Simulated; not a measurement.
# Pa, a composed functional: a self-consistent calculation at fixed positions

Program: an electronic-structure code (development build), plane waves with its own PAW datasets. The cell matches entry 2310022 of the Crystallography Open Database, at 1.007 times its volume per atom.

## Input

Lengths are in Å, energies in eV and positions fractional. Keys for the starting density, mixing and convergence are left out.

```yaml
crystal:
  lattice:
    - [-1.96735, 1.96735, 1.623001]
    - [1.96735, -1.96735, 1.623001]
    - [1.96735, 1.96735, -1.623001]
  atoms:
    - { symbol: Pa, position: [0.0, 0.0, 0.0] }
kpoints:
  mp_grid: { grid: [7, 7, 6], shift: [0.0, 0.0, 0.5] }
magnetization:
  spin_polarized: false
scf:
  occupations: { method: fermi_dirac, width: 0.0133 }
  lower_state_search: "off"
hamiltonian:
  pseudopotentials: { kind: paw }
  xc: { exchange: { b88: 0.63, rpw86: 0.37 }, correlation: lyp }
basis:
  ecutwfc: 420
```

## Result

- Free energy: -13696.9209 eV per cell, -13696.9209 eV per atom (its zero depends on the PAW datasets)
- Energy extrapolated to zero smearing: -13696.9195 eV per cell
- Valence electrons: 13
- k-points at the start of the run: 84
- Spin: not polarised

Electrons near each atom are the smooth valence density's integral over a sphere (radii in Å: Pa 1.40). The spheres may overlap, only waves up to 11 Å⁻¹ are summed, and the values aren't ionic charges.

| Atom | Electrons |
|---|---|
| Pa 1 | 10.05 |

Long-wave Fourier components of the smooth valence density, as its integral over the cell times exp(-iG·r), in electrons:

| h k l | d, Å | Re | Im |
|---|---|---|---|
| 0 0 1 | 2.782 | 4.04 | 0.00 |
| 1 -1 0 | 2.782 | 4.04 | 0.00 |
| 0 1 0 | 2.504 | 3.15 | 0.00 |
| 0 1 -1 | 2.504 | 3.15 | 0.00 |
| 1 0 0 | 2.504 | 3.15 | 0.00 |
| 1 0 -1 | 2.504 | 3.15 | 0.00 |
| 1 -1 1 | 1.967 | 1.49 | 0.00 |
| 1 -1 -1 | 1.967 | 1.49 | 0.00 |
| 1 1 -1 | 1.623 | 0.58 | 0.00 |
| 0 1 1 | 1.547 | 0.35 | 0.00 |
| 0 1 -2 | 1.547 | 0.36 | 0.00 |
| 1 0 1 | 1.547 | 0.35 | 0.00 |
| 1 0 -2 | 1.547 | 0.36 | 0.00 |
| 1 -2 0 | 1.547 | 0.36 | 0.00 |

This state isn't known to be the ground state.
